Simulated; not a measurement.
# Fe4O4Cl4, r2SCAN: a self-consistent calculation at fixed positions

Program: an electronic-structure code (development build), plane waves with its own PAW datasets. The cell matches entry 1010309 of the Crystallography Open Database, at 0.973 times its volume per atom.

## Input

Lengths are in Å, energies in eV and positions fractional. Keys for the starting density, mixing and convergence are left out.

```yaml
crystal:
  lattice:
    - [3.71530775, 0.0, 0.0]
    - [0.0, 7.87645242, 0.0]
    - [0.0, 0.0, 6.53894163]
  atoms:
    - { symbol: Fe, position: [0.0, 0.097, 0.25], spin: 4.0 }
    - { symbol: Fe, position: [0.0, 0.097, 0.75], spin: -4.0 }
    - { symbol: Fe, position: [0.5, 0.903, 0.0], spin: 4.0 }
    - { symbol: Fe, position: [0.5, 0.903, 0.5], spin: -4.0 }
    - { symbol: O, position: [0.0, 0.917, 0.0] }
    - { symbol: O, position: [0.0, 0.917, 0.5] }
    - { symbol: O, position: [0.5, 0.083, 0.25] }
    - { symbol: O, position: [0.5, 0.083, 0.75] }
    - { symbol: Cl, position: [0.0, 0.305, 0.0] }
    - { symbol: Cl, position: [0.0, 0.305, 0.5] }
    - { symbol: Cl, position: [0.5, 0.695, 0.25] }
    - { symbol: Cl, position: [0.5, 0.695, 0.75] }
kpoints:
  mp_grid: { grid: [5, 3, 3], shift: [0.0, 0.5, 0.5] }
magnetization:
  spin_polarized: true
scf:
  occupations: { method: fermi_dirac }
hamiltonian:
  pseudopotentials: { kind: paw }
  xc: r2scan
basis:
  ecutwfc: 500
```

## Result

- Free energy: -24556.3987 eV per cell, -2046.3666 eV per atom (its zero depends on the PAW datasets)
- Energy extrapolated to zero smearing: -24556.3469 eV per cell
- Valence electrons: 116
- k-points at the start of the run: 15
- Spin: collinear
- Total spin moment of the cell: about 0.0 μB

Electrons near each atom are the smooth valence density's integral over a sphere (radii in Å: Fe 1.40, O 0.95, Cl 1.28). The spheres may overlap, only waves up to 11 Å⁻¹ are summed, and the values aren't ionic charges. The spin moments are the program's own, from other spheres that don't overlap.

| Atom | Electrons | Spin moment, μB |
|---|---|---|
| Fe 1 | 16.03 | 3.59 |
| Fe 2 | 16.03 | -3.59 |
| Fe 3 | 16.03 | 3.59 |
| Fe 4 | 16.03 | -3.59 |
| O 5 | 5.79 | 0.23 |
| O 6 | 5.79 | -0.23 |
| O 7 | 5.79 | 0.23 |
| O 8 | 5.79 | -0.23 |
| Cl 9 | 6.28 | 0.00 |
| Cl 10 | 6.28 | 0.00 |
| Cl 11 | 6.28 | 0.00 |
| Cl 12 | 6.28 | 0.00 |

Long-wave Fourier components of the smooth valence density, as its integral over the cell times exp(-iG·r), in electrons:

| h k l | d, Å | Re | Im |
|---|---|---|---|
| 0 1 0 | 7.877 | 60.3 | 0.00 |
| 0 2 0 | 3.938 | 13.0 | 0.00 |
| 1 1 0 | 3.360 | 0.00 | -32.6 |
| 1 -1 0 | 3.360 | 0.00 | 32.6 |
| 0 1 2 | 3.020 | 0.00 | 21.2 |
| 0 1 -2 | 3.020 | 0.00 | 21.3 |
| 1 2 0 | 2.703 | 0.00 | -17.9 |
| 1 -2 0 | 2.703 | 0.00 | 17.9 |
| 0 3 0 | 2.626 | -0.91 | 0.00 |
| 0 2 2 | 2.516 | 0.00 | 57.8 |
| 0 2 -2 | 2.516 | 0.00 | 57.8 |
| 1 0 2 | 2.454 | -14.3 | 0.00 |
| 1 0 -2 | 2.454 | -14.3 | 0.00 |
| 1 1 2 | 2.343 | -21.4 | 0.00 |

This state isn't known to be the ground state.
